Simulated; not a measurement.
# Nd2Rh4, r2SCAN: a self-consistent calculation at fixed positions

Program: an electronic-structure code (development build), plane waves with its own PAW datasets. The cell is a known structure type with other elements put in, at an estimated volume. It was generated, and needn't be a real material.

## Input

Lengths are in Å, energies in eV and positions fractional. Keys for the starting density, mixing and convergence are left out.

```yaml
crystal:
  lattice:
    - [0.0, 3.656425, 3.656425]
    - [3.656425, 0.0, 3.656425]
    - [3.656425, 3.656425, 0.0]
  atoms:
    - { symbol: Nd, position: [0.0, 0.0, 0.0] }
    - { symbol: Nd, position: [0.25, 0.25, 0.25] }
    - { symbol: Rh, position: [0.625, 0.625, 0.625] }
    - { symbol: Rh, position: [0.125, 0.625, 0.625] }
    - { symbol: Rh, position: [0.625, 0.625, 0.125] }
    - { symbol: Rh, position: [0.625, 0.125, 0.625] }
kpoints:
  mp_grid: { grid: [4, 4, 4], shift: [0.0, 0.0, 0.0] }
magnetization:
  spin_polarized: false
scf:
  occupations: { method: fermi_dirac }
  lower_state_search: standard
hamiltonian:
  pseudopotentials: { kind: paw }
  xc: r2scan
basis:
  ecutwfc: 500
```

## Result

- Free energy: -40350.1671 eV per cell, -6725.0279 eV per atom (its zero depends on the PAW datasets)
- Energy extrapolated to zero smearing: -40349.8730 eV per cell
- Valence electrons: 96
- k-points at the start of the run: 36 (the crystal's symmetry wasn't imposed)
- Spin: not polarised

Electrons near each atom are the smooth valence density's integral over a sphere (radii in Å: Nd 1.40, Rh 1.40). The spheres may overlap, only waves up to 11 Å⁻¹ are summed, and the values aren't ionic charges.

| Atom | Electrons |
|---|---|
| Nd 1 | 11.78 |
| Nd 2 | 11.78 |
| Rh 3 | 16.65 |
| Rh 4 | 16.66 |
| Rh 5 | 16.66 |
| Rh 6 | 16.65 |

Long-wave Fourier components of the smooth valence density, as the integral over the cell of the density times exp(-iG·r), in electrons:

| h k l | d, Å | Re | Im |
|---|---|---|---|
| 0 0 1 | 4.222 | -9.66 | 9.66 |
| 0 1 0 | 4.222 | -9.65 | 9.65 |
| 1 0 0 | 4.222 | -9.66 | 9.66 |
| 1 1 1 | 4.222 | -9.66 | -9.66 |
| 0 1 -1 | 2.586 | 10.4 | 0.00 |
| 1 0 -1 | 2.586 | 10.4 | 0.00 |
| 1 1 2 | 2.586 | 10.4 | 0.00 |
| 1 2 1 | 2.586 | 10.4 | 0.00 |
| 1 -1 0 | 2.586 | 10.4 | 0.00 |
| 2 1 1 | 2.586 | 10.4 | 0.00 |
| 0 1 2 | 2.205 | 14.8 | 14.8 |
| 0 2 1 | 2.205 | 14.8 | 14.8 |
| 1 0 2 | 2.205 | 14.8 | 14.8 |
| 1 1 -1 | 2.205 | 14.8 | -14.8 |

This state isn't known to be the ground state. Spin polarisation was switched off, and a magnetic state may lie much lower.
